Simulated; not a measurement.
# Ni4Lu4, r2SCAN: a self-consistent calculation at fixed positions

Program: an electronic-structure code (development build), plane waves with its own PAW datasets. The cell is a known structure type with other elements put in, then strained and with its atoms displaced. It was generated, and needn't be a real material.

## Input

Lengths are in Å, energies in eV and positions fractional. Keys for the starting density, mixing and convergence are left out.

```yaml
crystal:
  lattice:
    - [7.106601, -0.016244, 0.035421]
    - [-0.009592, 4.307536, -0.044288]
    - [0.027482, -0.058189, 5.308923]
  atoms:
    - { symbol: Ni, position: [0.040917, 0.247926, 0.62694] }
    - { symbol: Ni, position: [0.464153, 0.752136, 0.12575] }
    - { symbol: Ni, position: [0.540916, 0.251577, 0.868682] }
    - { symbol: Ni, position: [0.961669, 0.746605, 0.362335] }
    - { symbol: Lu, position: [0.1802, 0.249748, 0.132017] }
    - { symbol: Lu, position: [0.3271, 0.767164, 0.636759] }
    - { symbol: Lu, position: [0.687085, 0.258962, 0.377338] }
    - { symbol: Lu, position: [0.831144, 0.755885, 0.867187] }
kpoints:
  mp_grid: { grid: [3, 4, 4], shift: [0.0, 0.5, 0.5] }
magnetization:
  spin_polarized: false
scf:
  occupations: { method: fermi_dirac }
  lower_state_search: "off"
hamiltonian:
  pseudopotentials: { kind: paw }
  xc: r2scan
basis:
  ecutwfc: 500
```

## Result

- Free energy: -82359.1718 eV per cell, -10294.8965 eV per atom (its zero depends on the PAW datasets)
- Energy extrapolated to zero smearing: -82359.0804 eV per cell
- Valence electrons: 172
- k-points at the start of the run: 24
- Spin: not polarised

Electrons near each atom are the smooth valence density's integral over a sphere (radii in Å: Ni 1.38, Lu 1.40). The spheres may overlap, only waves up to 11 Å⁻¹ are summed, and the values aren't ionic charges.

| Atom | Electrons |
|---|---|
| Ni 1 | 17.62 |
| Ni 2 | 17.60 |
| Ni 3 | 17.61 |
| Ni 4 | 17.62 |
| Lu 5 | 22.80 |
| Lu 6 | 22.80 |
| Lu 7 | 22.80 |
| Lu 8 | 22.80 |

Long-wave Fourier components of the smooth valence density, as its integral over the cell times exp(-iG·r), in electrons:

| h k l | d, Å | Re | Im |
|---|---|---|---|
| 1 0 0 | 7.106 | 1.37 | 0.39 |
| 0 0 1 | 5.308 | 0.07 | 1.05 |
| 0 1 0 | 4.307 | 1.76 | -0.10 |
| 1 0 1 | 4.273 | -16.9 | -3.39 |
| 1 0 -1 | 4.232 | -17.3 | 0.12 |
| 1 -1 0 | 3.690 | -0.59 | -2.08 |
| 1 1 0 | 3.676 | -0.15 | -2.77 |
| 2 0 0 | 3.553 | 6.25 | 2.46 |
| 0 1 -1 | 3.380 | 11.4 | -0.58 |
| 0 1 1 | 3.310 | -11.2 | 5.03 |
| 1 -1 1 | 3.064 | 34.4 | -0.58 |
| 1 1 -1 | 3.040 | -32.0 | 2.43 |
| 1 1 1 | 3.004 | -32.6 | 4.50 |
| 1 -1 -1 | 2.997 | 32.5 | 2.00 |

This state isn't known to be the ground state.
